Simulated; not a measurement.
# Pb2Pt2, r2SCAN: a self-consistent calculation at fixed positions

Program: an electronic-structure code (development build), plane waves with its own PAW datasets. The cell matches entry 1539479 of the Crystallography Open Database, at 1.042 times its volume per atom.

## Input

Lengths are in Å, energies in eV and positions fractional. Keys for the starting density, mixing and convergence are left out.

```yaml
crystal:
  lattice:
    - [4.31852427, 0.0, 0.0]
    - [-2.15926213, 3.73995353, 0.0]
    - [0.0, 0.0, 5.54514736]
  atoms:
    - { symbol: Pb, position: [0.0, 0.0, 0.0] }
    - { symbol: Pb, position: [0.0, 0.0, 0.5] }
    - { symbol: Pt, position: [0.3333, 0.6667, 0.25] }
    - { symbol: Pt, position: [0.6666, 0.3333, 0.75] }
kpoints:
  mp_grid: { grid: [5, 5, 3], shift: [0.0, 0.0, 0.0] }
magnetization:
  spin_polarized: false
scf:
  occupations: { method: methfessel_paxton, width: 0.0823 }
  lower_state_search: "off"
hamiltonian:
  pseudopotentials: { kind: paw }
  xc: r2scan
basis:
  ecutwfc: 500
```

## Result

- Free energy: -48914.0233 eV per cell, -12228.5058 eV per atom (its zero depends on the PAW datasets)
- Energy extrapolated to zero smearing: -48914.0226 eV per cell
- Valence electrons: 64
- k-points at the start of the run: 18
- Spin: not polarised

Electrons near each atom are the smooth valence density's integral over a sphere (radii in Å: Pb 1.40, Pt 1.40). The spheres may overlap, only waves up to 11 Å⁻¹ are summed, and the values aren't ionic charges.

| Atom | Electrons |
|---|---|
| Pb 1 | 12.21 |
| Pb 2 | 12.21 |
| Pt 3 | 16.97 |
| Pt 4 | 16.97 |

Long-wave Fourier components of the smooth valence density, as its integral over the cell times exp(-iG·r), in electrons:

| h k l | d, Å | Re | Im |
|---|---|---|---|
| 0 1 0 | 3.740 | 5.17 | 0.00 |
| 1 0 0 | 3.740 | 5.17 | 0.00 |
| 1 -1 0 | 3.740 | 5.17 | 0.00 |
| 0 1 1 | 3.101 | 19.5 | 0.00 |
| 0 1 -1 | 3.101 | -19.5 | 0.00 |
| 1 0 1 | 3.101 | -19.5 | -0.01 |
| 1 0 -1 | 3.101 | 19.5 | 0.01 |
| 1 -1 1 | 3.101 | 19.5 | 0.01 |
| 1 -1 -1 | 3.101 | -19.5 | -0.01 |
| 0 0 2 | 2.773 | -6.47 | 0.00 |
| 0 1 2 | 2.227 | 17.8 | 0.00 |
| 0 1 -2 | 2.227 | 17.8 | 0.00 |
| 1 0 2 | 2.227 | 17.8 | 0.00 |
| 1 0 -2 | 2.227 | 17.8 | 0.00 |

This state isn't known to be the ground state.
